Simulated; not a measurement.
# Ge3Ca, PBE: a self-consistent calculation at fixed positions

Program: an electronic-structure code (development build), plane waves with its own PAW datasets. The cell is a known structure type with other elements put in, at an estimated volume. It was generated, and needn't be a real material.

## Input

Lengths are in Å, energies in eV and positions fractional. Keys for the starting density, mixing and convergence are left out.

```yaml
crystal:
  lattice:
    - [4.270419, 0.0, 0.0]
    - [0.0, 4.270419, 0.0]
    - [0.0, 0.0, 4.270419]
  atoms:
    - { symbol: Ge, position: [0.0, 0.5, 0.5] }
    - { symbol: Ge, position: [0.5, 0.0, 0.5] }
    - { symbol: Ge, position: [0.5, 0.5, 0.0] }
    - { symbol: Ca, position: [0.0, 0.0, 0.0] }
kpoints:
  mp_grid: { grid: [4, 4, 4], shift: [0.0, 0.0, 0.0] }
magnetization:
  spin_polarized: false
scf:
  occupations: { method: cold, width: 0.1311 }
  lower_state_search: "off"
hamiltonian:
  pseudopotentials: { kind: paw }
  xc: pbe
basis:
  ecutwfc: 420
```

## Result

- Free energy: -14702.4984 eV per cell, -3675.6246 eV per atom (its zero depends on the PAW datasets)
- Energy extrapolated to zero smearing: -14702.4933 eV per cell
- Valence electrons: 52
- k-points at the start of the run: 10
- Spin: not polarised

Electrons near each atom are the smooth valence density's integral over a sphere (radii in Å: Ge 1.40, Ca 1.40). The spheres may overlap, only waves up to 11 Å⁻¹ are summed, and the values aren't ionic charges.

| Atom | Electrons |
|---|---|
| Ge 1 | 12.69 |
| Ge 2 | 12.69 |
| Ge 3 | 12.69 |
| Ca 4 | 8.55 |

Long-wave Fourier components of the smooth valence density, as the integral over the cell of the density times exp(-iG·r), in electrons:

| h k l | d, Å | Re | Im |
|---|---|---|---|
| 0 0 1 | 4.270 | -4.15 | 0.00 |
| 0 1 0 | 4.270 | -4.15 | 0.00 |
| 1 0 0 | 4.270 | -4.15 | 0.00 |
| 0 1 1 | 3.020 | -4.06 | 0.00 |
| 0 1 -1 | 3.020 | -4.06 | 0.00 |
| 1 0 1 | 3.020 | -4.06 | 0.00 |
| 1 0 -1 | 3.020 | -4.06 | 0.00 |
| 1 1 0 | 3.020 | -4.06 | 0.00 |
| 1 -1 0 | 3.020 | -4.06 | 0.00 |
| 1 1 1 | 2.466 | 30.1 | 0.00 |
| 1 1 -1 | 2.466 | 30.1 | 0.00 |
| 1 -1 1 | 2.466 | 30.1 | 0.00 |
| 1 -1 -1 | 2.466 | 30.1 | 0.00 |
| 0 0 2 | 2.135 | 26.9 | 0.00 |

This state isn't known to be the ground state.
